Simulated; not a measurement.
# S, revPBE0: a self-consistent calculation at fixed positions

Program: an electronic-structure code (development build), plane waves with its own PAW datasets. The system is an isolated atom, molecule or cluster in a periodic box.

## Input

Lengths are in Å, energies in eV and positions fractional. Keys for the starting density, mixing and convergence are left out.

```yaml
crystal:
  lattice:
    - [8.367641, 0.0, 0.0]
    - [0.0, 8.704442, 0.0]
    - [0.0, 0.0, 8.956433]
  atoms:
    - { symbol: S, position: [0.5, 0.5, 0.5], spin: 2.0 }
kpoints:
  mp_grid: { grid: [1, 1, 1], shift: [0, 0, 0] }
magnetization:
  spin_polarized: true
scf:
  occupations: { method: fermi_dirac }
hamiltonian:
  pseudopotentials: { kind: paw }
  xc: revpbe0
basis:
  ecutwfc: 420
```

## Result

- Free energy: -901.9777 eV per cell, -901.9777 eV per atom (its zero depends on the PAW datasets)
- Energy extrapolated to zero smearing: -901.9777 eV per cell
- Valence electrons: 6
- k-points at the start of the run: 1
- Spin: collinear
- Total spin moment of the cell: about 2.0 μB

Electrons near each atom are the smooth valence density's integral over a sphere (radii in Å: S 1.32). The spheres may overlap, only waves up to 11 Å⁻¹ are summed, and the values aren't ionic charges. The spin moments are the program's own, from other spheres that don't overlap.

| Atom | Electrons | Spin moment, μB |
|---|---|---|
| S 1 | 4.72 | 2.00 |

Long-wave Fourier components of the smooth valence density, as its integral over the cell times exp(-iG·r), in electrons:

| h k l | d, Å | Re | Im |
|---|---|---|---|
| 0 0 1 | 8.956 | -5.46 | 0.00 |
| 0 1 0 | 8.704 | -5.43 | 0.00 |
| 1 0 0 | 8.368 | -5.24 | 0.00 |
| 0 1 1 | 6.242 | 4.95 | 0.00 |
| 0 1 -1 | 6.242 | 4.95 | 0.00 |
| 1 0 1 | 6.114 | 4.78 | 0.00 |
| 1 0 -1 | 6.114 | 4.78 | 0.00 |
| 1 1 0 | 6.032 | 4.75 | 0.00 |
| 1 -1 0 | 6.032 | 4.75 | 0.00 |
| 1 1 1 | 5.003 | -4.34 | 0.00 |
| 1 1 -1 | 5.003 | -4.34 | 0.00 |
| 1 -1 1 | 5.003 | -4.34 | 0.00 |
| 1 -1 -1 | 5.003 | -4.34 | 0.00 |
| 0 0 2 | 4.478 | 4.14 | 0.00 |

This state isn't known to be the ground state.
